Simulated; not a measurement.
# Zr4O8, r2SCAN: a self-consistent calculation at fixed positions

Program: an electronic-structure code (development build), plane waves with its own PAW datasets. The cell is a known structure type with other elements put in, at an estimated volume. It was generated, and needn't be a real material.

## Input

Lengths are in Å, energies in eV and positions fractional. Keys for the starting density, mixing and convergence are left out.

```yaml
crystal:
  lattice:
    - [5.037387, 0.0, 0.0]
    - [0.0, 5.093122, 0.0]
    - [-0.831795, 0.0, 5.147064]
  atoms:
    - { symbol: Zr, position: [0.2759, 0.0412, 0.2078] }
    - { symbol: Zr, position: [0.7241, 0.5412, 0.2922] }
    - { symbol: Zr, position: [0.7241, 0.9588, 0.7922] }
    - { symbol: Zr, position: [0.2759, 0.4588, 0.7078] }
    - { symbol: O, position: [0.073, 0.346, 0.332] }
    - { symbol: O, position: [0.927, 0.846, 0.168] }
    - { symbol: O, position: [0.927, 0.654, 0.668] }
    - { symbol: O, position: [0.073, 0.154, 0.832] }
    - { symbol: O, position: [0.446, 0.748, 0.488] }
    - { symbol: O, position: [0.554, 0.248, 0.012] }
    - { symbol: O, position: [0.554, 0.252, 0.512] }
    - { symbol: O, position: [0.446, 0.752, 0.988] }
kpoints:
  mp_grid: { grid: [4, 4, 4], shift: [0.5, 0.5, 0.5] }
magnetization:
  spin_polarized: false
scf:
  occupations: { method: methfessel_paxton, width: 0.0431 }
  lower_state_search: "off"
hamiltonian:
  pseudopotentials: { kind: paw }
  xc: r2scan
basis:
  ecutwfc: 500
```

## Result

- Free energy: -21352.2623 eV per cell, -1779.3552 eV per atom (its zero depends on the PAW datasets)
- Energy extrapolated to zero smearing: -21352.2623 eV per cell
- Valence electrons: 96
- k-points at the start of the run: 16
- Spin: not polarised

Electrons near each atom are the smooth valence density's integral over a sphere (radii in Å: Zr 1.40, O 0.95). The spheres may overlap, only waves up to 11 Å⁻¹ are summed, and the values aren't ionic charges.

| Atom | Electrons |
|---|---|
| Zr 1 | 10.51 |
| Zr 2 | 10.51 |
| Zr 3 | 10.51 |
| Zr 4 | 10.51 |
| O 5 | 5.89 |
| O 6 | 5.89 |
| O 7 | 5.89 |
| O 8 | 5.89 |
| O 9 | 5.87 |
| O 10 | 5.87 |
| O 11 | 5.87 |
| O 12 | 5.87 |

Long-wave Fourier components of the smooth valence density, as its integral over the cell times exp(-iG·r), in electrons:

| h k l | d, Å | Re | Im |
|---|---|---|---|
| 1 0 0 | 4.973 | -6.58 | 0.00 |
| 0 1 1 | 3.620 | 13.1 | 0.00 |
| 0 1 -1 | 3.620 | 13.1 | 0.00 |
| 1 1 0 | 3.558 | -7.60 | 0.00 |
| 1 -1 0 | 3.558 | 7.60 | 0.00 |
| 1 1 -1 | 3.097 | 21.6 | 0.00 |
| 1 -1 -1 | 3.097 | 21.6 | 0.00 |
| 1 1 1 | 2.782 | -12.6 | 0.00 |
| 1 -1 1 | 2.782 | -12.6 | 0.00 |
| 0 0 2 | 2.574 | -9.07 | 0.00 |
| 0 2 0 | 2.547 | -5.50 | 0.00 |
| 2 0 0 | 2.486 | 4.59 | 0.00 |
| 1 0 -2 | 2.451 | -17.0 | 0.00 |
| 0 1 2 | 2.297 | 6.09 | 0.00 |

This state isn't known to be the ground state.
